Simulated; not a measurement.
# Si3Li2Ga2, r2SCAN: a self-consistent calculation at fixed positions

Program: an electronic-structure code (development build), plane waves with its own PAW datasets. The cell is a crystal's, with a point defect. It was generated, and needn't be a real material.

## Input

Lengths are in Å, energies in eV and positions fractional. Keys for the starting density, mixing and convergence are left out.

```yaml
crystal:
  lattice:
    - [-3.265801, 0.010114, 3.274695]
    - [3.285402, -0.009682, 3.294297]
    - [-0.019796, 6.498336, 0.000431]
  atoms:
    - { symbol: Si, position: [0.00429, 0.006683, 0.483384] }
    - { symbol: Si, position: [0.500557, 0.481789, 0.068702] }
    - { symbol: Li, position: [0.992229, 0.972556, 0.966703] }
    - { symbol: Li, position: [0.504252, 0.475585, 0.513963] }
    - { symbol: Ga, position: [0.027552, 0.447921, 0.217209] }
    - { symbol: Ga, position: [0.497344, 0.978177, 0.70163] }
    - { symbol: Si, position: [0.11525, 0.48444, 0.739401] }
kpoints:
  mp_grid: { grid: [4, 4, 3], shift: [0.0, 0.0, 0.5] }
magnetization:
  spin_polarized: false
scf:
  occupations: { method: fermi_dirac }
  lower_state_search: "off"
hamiltonian:
  pseudopotentials: { kind: paw }
  xc: r2scan
basis:
  ecutwfc: 500
```

## Result

- Free energy: -9905.5668 eV per cell, -1415.0810 eV per atom (its zero depends on the PAW datasets)
- Energy extrapolated to zero smearing: -9905.5284 eV per cell
- Valence electrons: 44
- k-points at the start of the run: 26
- Spin: not polarised

Electrons near each atom are the smooth valence density's integral over a sphere (radii in Å: Si 1.40, Li 1.40, Ga 1.40). The spheres may overlap, only waves up to 11 Å⁻¹ are summed, and the values aren't ionic charges.

| Atom | Electrons |
|---|---|
| Si 1 | 2.96 |
| Si 2 | 3.00 |
| Li 3 | 2.54 |
| Li 4 | 2.81 |
| Ga 5 | 11.99 |
| Ga 6 | 11.85 |
| Si 7 | 3.01 |

Long-wave Fourier components of the smooth valence density, as its integral over the cell times exp(-iG·r), in electrons:

| h k l | d, Å | Re | Im |
|---|---|---|---|
| 0 0 1 | 6.498 | -1.64 | 1.91 |
| 0 1 0 | 4.652 | -1.90 | -2.58 |
| 1 0 0 | 4.625 | 1.53 | -3.53 |
| 0 1 -1 | 3.790 | 0.30 | -18.5 |
| 1 0 1 | 3.776 | 5.29 | -17.4 |
| 0 1 1 | 3.775 | -8.65 | 17.5 |
| 1 0 -1 | 3.760 | 6.17 | 17.2 |
| 1 1 0 | 3.284 | -13.5 | -1.37 |
| 1 -1 0 | 3.276 | -12.3 | 6.01 |
| 0 0 2 | 3.249 | -12.1 | -9.64 |
| 1 -1 1 | 2.932 | 3.47 | -0.88 |
| 1 1 1 | 2.932 | 0.02 | -0.09 |
| 1 1 -1 | 2.931 | 1.37 | 0.83 |
| 1 -1 -1 | 2.918 | -1.56 | 1.80 |

This state isn't known to be the ground state.
